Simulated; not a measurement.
# Sb2Be2Na2, r2SCAN: a self-consistent calculation at fixed positions

Program: an electronic-structure code (development build), plane waves with its own PAW datasets. The cell matches entry 7221254 of the Crystallography Open Database, at 0.972 times its volume per atom.

## Input

Lengths are in Å, energies in eV and positions fractional. Keys for the starting density, mixing and convergence are left out.

```yaml
crystal:
  lattice:
    - [4.104402, 0.0, 0.0]
    - [-2.052201, 3.554517, 0.0]
    - [0.0, 0.0, 9.230942]
  atoms:
    - { symbol: Sb, position: [0.3333, 0.6667, 0.25] }
    - { symbol: Sb, position: [0.6666, 0.3333, 0.75] }
    - { symbol: Be, position: [0.3333, 0.6667, 0.75] }
    - { symbol: Be, position: [0.6666, 0.3333, 0.25] }
    - { symbol: Na, position: [0.0, 0.0, 0.0] }
    - { symbol: Na, position: [0.0, 0.0, 0.5] }
kpoints:
  mp_grid: { grid: [5, 5, 2], shift: [0.0, 0.0, 0.0] }
magnetization:
  spin_polarized: false
scf:
  occupations: { method: fermi_dirac }
  lower_state_search: "off"
hamiltonian:
  pseudopotentials: { kind: paw }
  xc: r2scan
basis:
  ecutwfc: 500
```

## Result

- Free energy: -16163.8996 eV per cell, -2693.9833 eV per atom (its zero depends on the PAW datasets)
- Energy extrapolated to zero smearing: -16163.8994 eV per cell
- Valence electrons: 52
- k-points at the start of the run: 18
- Spin: not polarised

Electrons near each atom are the smooth valence density's integral over a sphere (radii in Å: Sb 1.40, Be 1.31, Na 1.40). The spheres may overlap, only waves up to 11 Å⁻¹ are summed, and the values aren't ionic charges.

| Atom | Electrons |
|---|---|
| Sb 1 | 13.37 |
| Sb 2 | 13.37 |
| Be 3 | 1.90 |
| Be 4 | 1.90 |
| Na 5 | 8.23 |
| Na 6 | 8.23 |

Long-wave Fourier components of the smooth valence density, as its integral over the cell times exp(-iG·r), in electrons:

| h k l | d, Å | Re | Im |
|---|---|---|---|
| 0 0 2 | 4.615 | -10.7 | 0.00 |
| 0 1 0 | 3.554 | 3.16 | 0.00 |
| 1 0 0 | 3.554 | 3.16 | 0.00 |
| 1 -1 0 | 3.554 | 3.16 | 0.00 |
| 0 1 1 | 3.317 | 15.6 | 0.00 |
| 0 1 -1 | 3.317 | -15.6 | 0.00 |
| 1 0 1 | 3.317 | -15.6 | 0.00 |
| 1 0 -1 | 3.317 | 15.6 | 0.00 |
| 1 -1 1 | 3.317 | 15.6 | 0.00 |
| 1 -1 -1 | 3.317 | -15.6 | 0.00 |
| 0 1 2 | 2.816 | 21.8 | 0.00 |
| 0 1 -2 | 2.816 | 21.8 | 0.00 |
| 1 0 2 | 2.816 | 21.8 | 0.00 |
| 1 0 -2 | 2.816 | 21.8 | 0.00 |

This state isn't known to be the ground state.
